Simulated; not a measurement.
# La2Zn10, r2SCAN: a self-consistent calculation at fixed positions

Program: an electronic-structure code (development build), plane waves with its own PAW datasets. The cell is strained, with displaced atoms. It was generated, and needn't be a real material.

## Input

Lengths are in Å, energies in eV and positions fractional. Keys for the starting density, mixing and convergence are left out.

```yaml
crystal:
  lattice:
    - [5.52088, 0.065359, 0.029859]
    - [-2.680578, 4.601584, 4.26901]
    - [2.727097, -4.612333, 4.310819]
  atoms:
    - { symbol: La, position: [0.986903, 0.001737, 0.000352] }
    - { symbol: La, position: [0.996846, 0.500791, 0.502515] }
    - { symbol: Zn, position: [0.334411, 0.840269, 0.174602] }
    - { symbol: Zn, position: [0.328495, 0.337164, 0.670781] }
    - { symbol: Zn, position: [0.674565, 0.6657, 0.328169] }
    - { symbol: Zn, position: [0.656108, 0.173567, 0.836208] }
    - { symbol: Zn, position: [0.49737, 0.256598, 0.251541] }
    - { symbol: Zn, position: [0.49954, 0.747818, 0.742387] }
    - { symbol: Zn, position: [0.489613, 0.488765, 0.003272] }
    - { symbol: Zn, position: [0.507001, 0.002029, 0.494515] }
    - { symbol: Zn, position: [0.003925, 0.504561, 0.008174] }
    - { symbol: Zn, position: [0.998585, 0.003544, 0.496158] }
kpoints:
  mp_grid: { grid: [4, 3, 3], shift: [0.0, 0.5, 0.5] }
magnetization:
  spin_polarized: false
scf:
  occupations: { method: fermi_dirac }
  lower_state_search: "off"
hamiltonian:
  pseudopotentials: { kind: paw }
  xc: r2scan
basis:
  ecutwfc: 500
```

## Result

- Free energy: -45790.0364 eV per cell, -3815.8364 eV per atom (its zero depends on the PAW datasets)
- Energy extrapolated to zero smearing: -45789.9575 eV per cell
- Valence electrons: 142
- k-points at the start of the run: 19
- Spin: not polarised

Electrons near each atom are the smooth valence density's integral over a sphere (radii in Å: La 1.40, Zn 1.40). The spheres may overlap, only waves up to 11 Å⁻¹ are summed, and the values aren't ionic charges.

| Atom | Electrons |
|---|---|
| La 1 | 8.15 |
| La 2 | 8.15 |
| Zn 3 | 11.38 |
| Zn 4 | 11.40 |
| Zn 5 | 11.43 |
| Zn 6 | 11.39 |
| Zn 7 | 11.42 |
| Zn 8 | 11.34 |
| Zn 9 | 11.38 |
| Zn 10 | 11.36 |
| Zn 11 | 11.35 |
| Zn 12 | 11.33 |

Long-wave Fourier components of the smooth valence density, as its integral over the cell times exp(-iG·r), in electrons:

| h k l | d, Å | Re | Im |
|---|---|---|---|
| 0 0 1 | 6.307 | -0.39 | -1.72 |
| 0 1 0 | 6.290 | -0.87 | -1.26 |
| 1 0 0 | 4.794 | -26.9 | -0.09 |
| 1 -1 1 | 4.694 | -26.5 | -0.88 |
| 1 0 1 | 4.665 | 0.43 | -1.17 |
| 0 1 -1 | 4.639 | -27.4 | -0.64 |
| 1 -1 0 | 4.619 | 0.70 | -0.46 |
| 0 1 1 | 4.290 | -7.25 | -1.91 |
| 1 1 0 | 3.321 | -0.66 | 2.39 |
| 1 0 -1 | 3.309 | -0.77 | -0.19 |
| 1 -1 2 | 3.259 | 1.38 | 1.27 |
| 1 -2 1 | 3.238 | 2.02 | 1.28 |
| 1 1 1 | 3.210 | 7.90 | 2.80 |
| 1 -1 -1 | 3.184 | 9.65 | -1.26 |

This state isn't known to be the ground state.
